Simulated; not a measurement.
# Ru2Si2Gd2, PBE +U: a self-consistent calculation at fixed positions

Program: an electronic-structure code (development build), plane waves with its own PAW datasets. The cell matches entry 1536480 of the Crystallography Open Database, at 0.964 times its volume per atom.

## Input

Lengths are in Å, energies in eV and positions fractional. Keys for the starting density, mixing and convergence are left out.

```yaml
crystal:
  lattice:
    - [4.12221358, 0.0, 0.0]
    - [0.0, 4.12221358, 0.0]
    - [0.0, 0.0, 6.50584678]
  atoms:
    - { symbol: Ru, position: [0.75, 0.25, 0.0], spin: 2.0 }
    - { symbol: Ru, position: [0.25, 0.75, 0.0], spin: 2.0 }
    - { symbol: Si, position: [0.25, 0.25, 0.175] }
    - { symbol: Si, position: [0.75, 0.75, 0.825] }
    - { symbol: Gd, position: [0.25, 0.25, 0.679], spin: 7.0 }
    - { symbol: Gd, position: [0.75, 0.75, 0.321], spin: 7.0 }
kpoints:
  mp_grid: { grid: [5, 5, 3], shift: [0.0, 0.0, 0.0] }
magnetization:
  spin_polarized: true
scf:
  occupations: { method: gaussian, width: 0.0906 }
hamiltonian:
  pseudopotentials: { kind: paw }
  xc: pbe
  hubbard:
    projectors: all-electron-ortho-atomic
    sites: [{ species: Ru, l: d, u_eff: 1.04 }]
basis:
  ecutwfc: 420
```

## Result

- Free energy: -31696.0213 eV per cell, -5282.6702 eV per atom (its zero depends on the PAW datasets)
- Energy extrapolated to zero smearing: -31696.0107 eV per cell
- Valence electrons: 76
- k-points at the start of the run: 12
- Spin: collinear
- Total spin moment of the cell: about 14.7 μB

Electrons near each atom are the smooth valence density's integral over a sphere (radii in Å: Ru 1.40, Si 1.40, Gd 1.40). The spheres may overlap, only waves up to 11 Å⁻¹ are summed, and the values aren't ionic charges. The spin moments are the program's own, from other spheres that don't overlap.

| Atom | Electrons | Spin moment, μB |
|---|---|---|
| Ru 1 | 15.72 | 0.01 |
| Ru 2 | 15.72 | 0.01 |
| Si 3 | 4.05 | -0.01 |
| Si 4 | 4.05 | -0.01 |
| Gd 5 | 15.82 | 7.03 |
| Gd 6 | 15.82 | 7.03 |

Long-wave Fourier components of the smooth valence density, as its integral over the cell times exp(-iG·r), in electrons:

| h k l | d, Å | Re | Im |
|---|---|---|---|
| 0 0 1 | 6.506 | 18.0 | 0.00 |
| 0 1 1 | 3.482 | 18.3 | 0.00 |
| 0 1 -1 | 3.482 | -18.3 | 0.00 |
| 1 0 1 | 3.482 | 18.3 | 0.00 |
| 1 0 -1 | 3.482 | -18.3 | 0.00 |
| 0 0 2 | 3.253 | 5.03 | 0.00 |
| 1 1 0 | 2.915 | -3.40 | 0.00 |
| 1 -1 0 | 2.915 | 3.40 | 0.00 |
| 1 1 1 | 2.660 | 24.6 | 0.00 |
| 1 1 -1 | 2.660 | 24.6 | 0.00 |
| 1 -1 1 | 2.660 | -24.6 | 0.00 |
| 1 -1 -1 | 2.660 | -24.6 | 0.00 |
| 0 1 2 | 2.554 | -14.8 | 0.00 |
| 0 1 -2 | 2.554 | 14.8 | 0.00 |

This state isn't known to be the ground state.
